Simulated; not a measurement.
# NbCrF6, PBE: a self-consistent calculation at fixed positions

Program: an electronic-structure code (development build), plane waves with its own PAW datasets. The cell is strained, with displaced atoms. It was generated, and needn't be a real material.

## Input

Lengths are in Å, energies in eV and positions fractional. Keys for the starting density, mixing and convergence are left out.

```yaml
crystal:
  lattice:
    - [-0.025455, 5.397676, 0.021727]
    - [5.405498, -0.025455, 0.009606]
    - [2.682694, 2.669536, -4.10412]
  atoms:
    - { symbol: Nb, position: [0.000361, 0.990748, 0.010467] }
    - { symbol: Cr, position: [0.500144, 0.489202, 0.003095] }
    - { symbol: F, position: [0.243763, 0.246531, 0.996128] }
    - { symbol: F, position: [0.248665, 0.77847, 0.992113] }
    - { symbol: F, position: [0.761496, 0.768353, 0.995935] }
    - { symbol: F, position: [0.756341, 0.232455, 0.013554] }
    - { symbol: F, position: [0.212734, 0.206093, 0.571358] }
    - { symbol: F, position: [0.791878, 0.799679, 0.422319] }
kpoints:
  mp_grid: { grid: [4, 4, 5], shift: [0.5, 0.0, 0.5] }
magnetization:
  spin_polarized: false
scf:
  occupations: { method: cold, width: 0.0531 }
  lower_state_search: "off"
hamiltonian:
  pseudopotentials: { kind: paw }
  xc: pbe
basis:
  ecutwfc: 420
```

## Result

- Free energy: -12780.0116 eV per cell, -1597.5014 eV per atom (its zero depends on the PAW datasets)
- Energy extrapolated to zero smearing: -12780.0097 eV per cell
- Valence electrons: 69
- k-points at the start of the run: 40
- Spin: not polarised

Electrons near each atom are the smooth valence density's integral over a sphere (radii in Å: Nb 1.40, Cr 1.40, F 0.96). The spheres may overlap, only waves up to 11 Å⁻¹ are summed, and the values aren't ionic charges.

| Atom | Electrons |
|---|---|
| Nb 1 | 14.06 |
| Cr 2 | 13.48 |
| F 3 | 6.85 |
| F 4 | 6.86 |
| F 5 | 6.85 |
| F 6 | 6.83 |
| F 7 | 6.82 |
| F 8 | 6.90 |

Long-wave Fourier components of the smooth valence density, as its integral over the cell times exp(-iG·r), in electrons:

| h k l | d, Å | Re | Im |
|---|---|---|---|
| 1 0 0 | 4.532 | 1.92 | -0.10 |
| 0 1 0 | 4.527 | 4.16 | -0.49 |
| 0 1 1 | 4.512 | 1.83 | -0.67 |
| 1 0 1 | 4.498 | 2.37 | -0.34 |
| 0 0 1 | 4.120 | 33.3 | -0.90 |
| 1 -1 0 | 3.837 | 31.2 | -1.04 |
| 1 1 1 | 3.801 | 30.9 | -0.09 |
| 1 -1 -1 | 2.812 | 5.72 | -0.59 |
| 1 1 0 | 2.805 | 6.25 | 1.40 |
| 1 -1 1 | 2.804 | 6.30 | -1.24 |
| 1 1 2 | 2.782 | 5.49 | -1.04 |
| 0 2 1 | 2.703 | 4.73 | 2.74 |
| 2 0 1 | 2.699 | 4.56 | -0.12 |
| 1 0 -1 | 2.456 | -9.10 | 0.40 |

This state isn't known to be the ground state.
